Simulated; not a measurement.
# I2Te2, r2SCAN: a self-consistent calculation at fixed positions

Program: an electronic-structure code (development build), plane waves with its own PAW datasets. The cell is a known structure type with other elements put in, then strained and with its atoms displaced. It was generated, and needn't be a real material.

## Input

Lengths are in Å, energies in eV and positions fractional. Keys for the starting density, mixing and convergence are left out.

```yaml
crystal:
  lattice:
    - [4.353188, 0.033221, 0.056883]
    - [-2.147824, 4.038025, -0.115959]
    - [0.084591, -0.150282, 6.944432]
  atoms:
    - { symbol: I, position: [0.996571, 0.002583, 0.002959] }
    - { symbol: I, position: [0.982127, 0.010724, 0.513445] }
    - { symbol: Te, position: [0.301023, 0.615712, 0.233424] }
    - { symbol: Te, position: [0.689239, 0.368504, 0.752842] }
kpoints:
  mp_grid: { grid: [5, 5, 3], shift: [0.0, 0.5, 0.0] }
magnetization:
  spin_polarized: false
scf:
  occupations: { method: fermi_dirac, width: 0.0607 }
  lower_state_search: "off"
hamiltonian:
  pseudopotentials: { kind: paw }
  xc: r2scan
basis:
  ecutwfc: 500
```

## Result

- Free energy: -29042.7787 eV per cell, -7260.6947 eV per atom (its zero depends on the PAW datasets)
- Energy extrapolated to zero smearing: -29042.7602 eV per cell
- Valence electrons: 66
- k-points at the start of the run: 38
- Spin: not polarised

Electrons near each atom are the smooth valence density's integral over a sphere (radii in Å: I 1.40, Te 1.40). The spheres may overlap, only waves up to 11 Å⁻¹ are summed, and the values aren't ionic charges.

| Atom | Electrons |
|---|---|
| I 1 | 15.06 |
| I 2 | 15.05 |
| Te 3 | 14.00 |
| Te 4 | 14.01 |

Long-wave Fourier components of the smooth valence density, as its integral over the cell times exp(-iG·r), in electrons:

| h k l | d, Å | Re | Im |
|---|---|---|---|
| 0 0 1 | 6.938 | 1.76 | 1.06 |
| 0 1 0 | 4.051 | 8.27 | -1.84 |
| 1 0 0 | 3.859 | 16.3 | 1.37 |
| 1 -1 0 | 3.809 | 14.6 | 2.75 |
| 0 1 -1 | 3.567 | -15.9 | -0.30 |
| 0 0 2 | 3.469 | 1.57 | -4.08 |
| 0 1 1 | 3.434 | 13.8 | 2.58 |
| 1 -1 1 | 3.401 | 18.3 | -0.41 |
| 1 0 1 | 3.375 | -19.6 | -1.71 |
| 1 0 -1 | 3.369 | 19.0 | -1.95 |
| 1 -1 -1 | 3.280 | -18.5 | -1.03 |
| 0 1 -2 | 2.693 | 28.7 | 0.73 |
| 1 -1 2 | 2.622 | 26.2 | 0.67 |
| 1 0 2 | 2.583 | 21.1 | -0.19 |

This state isn't known to be the ground state.
